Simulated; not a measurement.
# Mg3Cl3Sm3, a composed functional: a self-consistent calculation at fixed positions

Program: an electronic-structure code (development build), plane waves with its own PAW datasets. The cell is a known structure type with other elements put in, then strained and with its atoms displaced. It was generated, and needn't be a real material.

## Input

Lengths are in Å, energies in eV and positions fractional. Keys for the starting density, mixing and convergence are left out.

```yaml
crystal:
  lattice:
    - [3.699815, 6.660818, -0.014366]
    - [-3.863858, 6.755529, 0.075495]
    - [-0.054519, 0.021412, 4.521507]
  atoms:
    - { symbol: Mg, position: [0.258704, 0.744638, 0.516414] }
    - { symbol: Mg, position: [0.750609, 0.000949, 0.500375] }
    - { symbol: Mg, position: [0.008543, 0.251778, 0.515799] }
    - { symbol: Cl, position: [0.989624, 0.001374, 0.000125] }
    - { symbol: Cl, position: [0.338916, 0.32756, 0.490583] }
    - { symbol: Cl, position: [0.667887, 0.665232, 0.509541] }
    - { symbol: Sm, position: [0.577779, 0.422065, 0.987907] }
    - { symbol: Sm, position: [0.430923, 0.998961, 0.992571] }
    - { symbol: Sm, position: [0.997984, 0.58272, 0.003444] }
kpoints:
  mp_grid: { grid: [3, 3, 4], shift: [0.5, 0.0, 0.5] }
magnetization:
  spin_polarized: false
scf:
  occupations: { method: fermi_dirac }
  lower_state_search: "off"
hamiltonian:
  pseudopotentials: { kind: paw }
  xc:
    exchange: { pbe: { weight: 1.0, kappa: 1.097, mu: 0.2547 } }
    correlation: { pbe: { weight: 1.0, beta: 0.0782 } }
basis:
  ecutwfc: 420
```

## Result

- Free energy: -33899.7499 eV per cell, -3766.6389 eV per atom (its zero depends on the PAW datasets)
- Energy extrapolated to zero smearing: -33898.6092 eV per cell
- Valence electrons: 99
- k-points at the start of the run: 18
- Spin: not polarised

Electrons near each atom are the smooth valence density's integral over a sphere (radii in Å: Mg 1.40, Cl 1.28, Sm 1.40). The spheres may overlap, only waves up to 11 Å⁻¹ are summed, and the values aren't ionic charges.

| Atom | Electrons |
|---|---|
| Mg 1 | 8.86 |
| Mg 2 | 8.87 |
| Mg 3 | 8.85 |
| Cl 4 | 6.21 |
| Cl 5 | 6.22 |
| Cl 6 | 6.22 |
| Sm 7 | 13.69 |
| Sm 8 | 13.69 |
| Sm 9 | 13.68 |

Long-wave Fourier components of the smooth valence density, as its integral over the cell times exp(-iG·r), in electrons:

| h k l | d, Å | Re | Im |
|---|---|---|---|
| 1 1 0 | 6.706 | -2.04 | 0.98 |
| 0 1 0 | 6.657 | -1.39 | 0.21 |
| 1 0 0 | 6.518 | -2.25 | 0.88 |
| 0 0 1 | 4.520 | 5.44 | 2.92 |
| 1 2 0 | 3.890 | -7.76 | -1.97 |
| 2 1 0 | 3.808 | -7.74 | 2.86 |
| 0 1 1 | 3.784 | -6.41 | 0.39 |
| 1 -1 0 | 3.780 | -6.81 | -2.08 |
| 1 1 1 | 3.764 | -4.93 | 2.29 |
| 1 0 -1 | 3.743 | -6.66 | 1.84 |
| 1 1 -1 | 3.733 | -8.01 | -0.31 |
| 0 1 -1 | 3.696 | -6.32 | 0.52 |
| 1 0 1 | 3.687 | -6.20 | 0.53 |
| 2 2 0 | 3.353 | 13.3 | 0.52 |

This state isn't known to be the ground state.
